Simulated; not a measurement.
# PrAu, a composed functional: a self-consistent calculation at fixed positions

Program: an electronic-structure code (development build), plane waves with its own PAW datasets. The cell is a known structure type with other elements put in, at an estimated volume. It was generated, and needn't be a real material.

## Input

Lengths are in Å, energies in eV and positions fractional. Keys for the starting density, mixing and convergence are left out.

```yaml
crystal:
  lattice:
    - [3.693546, 0.0, 0.0]
    - [0.0, 3.693546, 0.0]
    - [0.0, 0.0, 3.693546]
  atoms:
    - { symbol: Pr, position: [0.5, 0.5, 0.5] }
    - { symbol: Au, position: [0.0, 0.0, 0.0] }
kpoints:
  mp_grid: { grid: [5, 5, 5], shift: [0.5, 0.5, 0.5] }
magnetization:
  spin_polarized: false
scf:
  occupations: { method: gaussian, width: 0.0648 }
  lower_state_search: "off"
hamiltonian:
  pseudopotentials: { kind: paw }
  xc: { exchange: { rpbe: 0.41, b88: 0.59 }, correlation: pbesol }
basis:
  ecutwfc: 420
```

## Result

- Free energy: -20161.0537 eV per cell, -10080.5269 eV per atom (its zero depends on the PAW datasets)
- Energy extrapolated to zero smearing: -20161.0283 eV per cell
- Valence electrons: 32
- k-points at the start of the run: 10
- Spin: not polarised

Electrons near each atom are the smooth valence density's integral over a sphere (radii in Å: Pr 1.40, Au 1.40). The spheres may overlap, only waves up to 11 Å⁻¹ are summed, and the values aren't ionic charges.

| Atom | Electrons |
|---|---|
| Pr 1 | 10.42 |
| Au 2 | 17.89 |

Long-wave Fourier components of the smooth valence density, as its integral over the cell times exp(-iG·r), in electrons:

| h k l | d, Å | Re | Im |
|---|---|---|---|
| 0 0 1 | 3.693 | 6.55 | 0.00 |
| 0 1 0 | 3.693 | 6.55 | 0.00 |
| 1 0 0 | 3.693 | 6.55 | 0.00 |
| 0 1 1 | 2.612 | 14.7 | 0.00 |
| 0 1 -1 | 2.612 | 14.7 | 0.00 |
| 1 0 1 | 2.612 | 14.7 | 0.00 |
| 1 0 -1 | 2.612 | 14.7 | 0.00 |
| 1 1 0 | 2.612 | 14.7 | 0.00 |
| 1 -1 0 | 2.612 | 14.7 | 0.00 |
| 1 1 1 | 2.132 | 4.69 | 0.00 |
| 1 1 -1 | 2.132 | 4.69 | 0.00 |
| 1 -1 1 | 2.132 | 4.69 | 0.00 |
| 1 -1 -1 | 2.132 | 4.69 | 0.00 |
| 0 0 2 | 1.847 | 7.88 | 0.00 |

This state isn't known to be the ground state.
